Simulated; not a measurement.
# Cd3Zr, a composed functional: a self-consistent calculation at fixed positions

Program: an electronic-structure code (development build), plane waves with its own PAW datasets. The cell matches entry 2106135 of the Crystallography Open Database, at 1.033 times its volume per atom.

## Input

Lengths are in Å, energies in eV and positions fractional. Keys for the starting density, mixing and convergence are left out.

```yaml
crystal:
  lattice:
    - [4.462857, 0.0, 0.0]
    - [0.0, 4.462857, 0.0]
    - [0.0, 0.0, 4.353588]
  atoms:
    - { symbol: Cd, position: [0.0, 0.5, 0.5] }
    - { symbol: Cd, position: [0.5, 0.0, 0.5] }
    - { symbol: Cd, position: [0.5, 0.5, 0.0] }
    - { symbol: Zr, position: [0.0, 0.0, 0.0] }
kpoints:
  mp_grid: { grid: [3, 3, 3], shift: [0, 0, 0] }
magnetization:
  spin_polarized: false
scf:
  occupations: { method: fermi_dirac, width: 0.1419 }
hamiltonian:
  pseudopotentials: { kind: paw }
  xc: { exchange: pbesol, correlation: pbesol, exx: { coeff: 0.299 } }
basis:
  ecutwfc: 420
```

## Result

The hybrid ran on the mesh above. Its free energy and density were then corrected to a 4×4×4 mesh, by adding the change that a PBEsol run showed between the two meshes.

- Free energy: -28784.4522 eV per cell, -7196.1131 eV per atom (its zero depends on the PAW datasets)
- Valence electrons: 72
- k-points at the start of the run: 6
- Spin: not polarised

Electrons near each atom are the smooth valence density's integral over a sphere (radii in Å: Cd 1.40, Zr 1.40). The spheres may overlap, only waves up to 11 Å⁻¹ are summed, and the values aren't ionic charges.

| Atom | Electrons |
|---|---|
| Cd 1 | 18.84 |
| Cd 2 | 18.84 |
| Cd 3 | 18.82 |
| Zr 4 | 9.79 |

Long-wave Fourier components of the smooth valence density, as its integral over the cell times exp(-iG·r), in electrons:

| h k l | d, Å | Re | Im |
|---|---|---|---|
| 0 1 0 | 4.463 | -8.10 | 0.00 |
| 1 0 0 | 4.463 | -8.10 | 0.00 |
| 0 0 1 | 4.354 | -8.12 | 0.00 |
| 1 1 0 | 3.156 | -7.84 | 0.00 |
| 1 -1 0 | 3.156 | -7.84 | 0.00 |
| 0 1 1 | 3.116 | -7.84 | 0.00 |
| 0 1 -1 | 3.116 | -7.84 | 0.00 |
| 1 0 1 | 3.116 | -7.84 | 0.00 |
| 1 0 -1 | 3.116 | -7.84 | 0.00 |
| 1 1 1 | 2.555 | 40.3 | 0.00 |
| 1 1 -1 | 2.555 | 40.3 | 0.00 |
| 1 -1 1 | 2.555 | 40.3 | 0.00 |
| 1 -1 -1 | 2.555 | 40.3 | 0.00 |
| 0 2 0 | 2.231 | 35.2 | 0.00 |

This state isn't known to be the ground state.
